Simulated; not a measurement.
# Te6, PBE: a self-consistent calculation at fixed positions

Program: an electronic-structure code (development build), plane waves with its own PAW datasets. The cell is strained, with displaced atoms. It was generated, and needn't be a real material.

## Input

Lengths are in Å, energies in eV and positions fractional. Keys for the starting density, mixing and convergence are left out.

```yaml
crystal:
  lattice:
    - [2.164766, 3.813172, 0.02558]
    - [-6.694231, 3.928616, 0.04957]
    - [-0.015955, 0.0485, 5.886507]
  atoms:
    - { symbol: Te, position: [0.626678, 0.375099, 0.167162] }
    - { symbol: Te, position: [0.136384, 0.867723, 0.173414] }
    - { symbol: Te, position: [0.113438, 0.154158, 0.835835] }
    - { symbol: Te, position: [0.657234, 0.640487, 0.821901] }
    - { symbol: Te, position: [0.733711, 0.983748, 0.492636] }
    - { symbol: Te, position: [0.197166, 0.517836, 0.501921] }
kpoints:
  mp_grid: { grid: [4, 3, 3], shift: [0.0, 0.0, 0.5] }
magnetization:
  spin_polarized: false
scf:
  occupations: { method: fermi_dirac }
  lower_state_search: "off"
hamiltonian:
  pseudopotentials: { kind: paw }
  xc: pbe
basis:
  ecutwfc: 420
```

## Result

- Free energy: -41879.5115 eV per cell, -6979.9186 eV per atom (its zero depends on the PAW datasets)
- Energy extrapolated to zero smearing: -41879.4970 eV per cell
- Valence electrons: 96
- k-points at the start of the run: 19
- Spin: not polarised

Electrons near each atom are the smooth valence density's integral over a sphere (radii in Å: Te 1.40). The spheres may overlap, only waves up to 11 Å⁻¹ are summed, and the values aren't ionic charges.

| Atom | Electrons |
|---|---|
| Te 1 | 13.99 |
| Te 2 | 14.01 |
| Te 3 | 13.96 |
| Te 4 | 13.99 |
| Te 5 | 14.01 |
| Te 6 | 13.97 |

Long-wave Fourier components of the smooth valence density, as its integral over the cell times exp(-iG·r), in electrons:

| h k l | d, Å | Re | Im |
|---|---|---|---|
| 0 1 0 | 7.761 | -1.46 | 2.78 |
| 0 0 1 | 5.886 | -1.17 | -0.41 |
| 0 1 1 | 4.719 | 0.41 | -5.42 |
| 0 1 -1 | 4.661 | -1.04 | -2.30 |
| 1 0 0 | 4.384 | 4.62 | 2.28 |
| 0 2 0 | 3.880 | 14.7 | 0.67 |
| 1 1 0 | 3.841 | 13.1 | -0.34 |
| 1 -1 0 | 3.794 | 15.6 | 0.63 |
| 1 0 1 | 3.535 | -3.20 | 1.89 |
| 1 0 -1 | 3.497 | 0.63 | -2.11 |
| 0 2 1 | 3.259 | 11.8 | -3.67 |
| 1 1 1 | 3.241 | 29.0 | -49.8 |
| 0 2 -1 | 3.221 | -56.6 | 5.01 |
| 1 -1 1 | 3.194 | -5.23 | -9.22 |

This state isn't known to be the ground state.
